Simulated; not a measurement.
# I2GeCl6, PBEsol: a self-consistent calculation at fixed positions

Program: an electronic-structure code (development build), plane waves with its own PAW datasets. The cell is a known structure type with other elements put in, then strained and with its atoms displaced. It was generated, and needn't be a real material.

## Input

Lengths are in Å, energies in eV and positions fractional. Keys for the starting density, mixing and convergence are left out.

```yaml
crystal:
  lattice:
    - [-0.038811, 4.794946, 5.031015]
    - [4.999618, -0.004934, 4.997138]
    - [5.055725, 4.817176, -0.061041]
  atoms:
    - { symbol: I, position: [0.236256, 0.238684, 0.23032] }
    - { symbol: I, position: [0.75877, 0.757069, 0.721092] }
    - { symbol: Ge, position: [0.9954, 0.988953, 0.038349] }
    - { symbol: Cl, position: [0.768529, 0.221116, 0.253214] }
    - { symbol: Cl, position: [0.259143, 0.747835, 0.260819] }
    - { symbol: Cl, position: [0.267272, 0.77881, 0.759011] }
    - { symbol: Cl, position: [0.743908, 0.22007, 0.786039] }
    - { symbol: Cl, position: [0.236611, 0.229044, 0.774623] }
    - { symbol: Cl, position: [0.766772, 0.814036, 0.174561] }
kpoints:
  mp_grid: { grid: [3, 3, 3], shift: [0.5, 0.0, 0.0] }
magnetization:
  spin_polarized: false
scf:
  occupations: { method: gaussian, width: 0.0765 }
  lower_state_search: "off"
hamiltonian:
  pseudopotentials: { kind: paw }
  xc: pbesol
basis:
  ecutwfc: 420
```

## Result

- Free energy: -25483.5348 eV per cell, -2831.5039 eV per atom (its zero depends on the PAW datasets)
- Energy extrapolated to zero smearing: -25483.5042 eV per cell
- Valence electrons: 90
- k-points at the start of the run: 14
- Spin: not polarised

Electrons near each atom are the smooth valence density's integral over a sphere (radii in Å: I 1.40, Ge 1.40, Cl 1.28). The spheres may overlap, only waves up to 11 Å⁻¹ are summed, and the values aren't ionic charges.

| Atom | Electrons |
|---|---|
| I 1 | 14.80 |
| I 2 | 14.79 |
| Ge 3 | 13.22 |
| Cl 4 | 6.13 |
| Cl 5 | 6.11 |
| Cl 6 | 6.05 |
| Cl 7 | 6.09 |
| Cl 8 | 6.06 |
| Cl 9 | 6.26 |

Long-wave Fourier components of the smooth valence density, as its integral over the cell times exp(-iG·r), in electrons:

| h k l | d, Å | Re | Im |
|---|---|---|---|
| 0 0 1 | 5.783 | 15.7 | -2.56 |
| 1 0 0 | 5.748 | 14.8 | 0.37 |
| 0 1 0 | 5.699 | 19.8 | 0.55 |
| 1 1 1 | 5.692 | 11.4 | -2.48 |
| 0 1 1 | 5.046 | -4.39 | -6.37 |
| 1 1 0 | 5.044 | -4.18 | 1.64 |
| 1 0 1 | 4.809 | -5.03 | -5.35 |
| 1 0 -1 | 3.601 | 24.7 | 2.80 |
| 1 2 1 | 3.534 | 24.9 | 6.10 |
| 0 1 -1 | 3.490 | 25.5 | 0.34 |
| 1 1 2 | 3.487 | 22.4 | 8.03 |
| 1 -1 0 | 3.475 | 24.3 | 2.47 |
| 2 1 1 | 3.471 | 23.1 | 1.66 |
| 1 1 -1 | 3.049 | 8.30 | 4.59 |

This state isn't known to be the ground state.
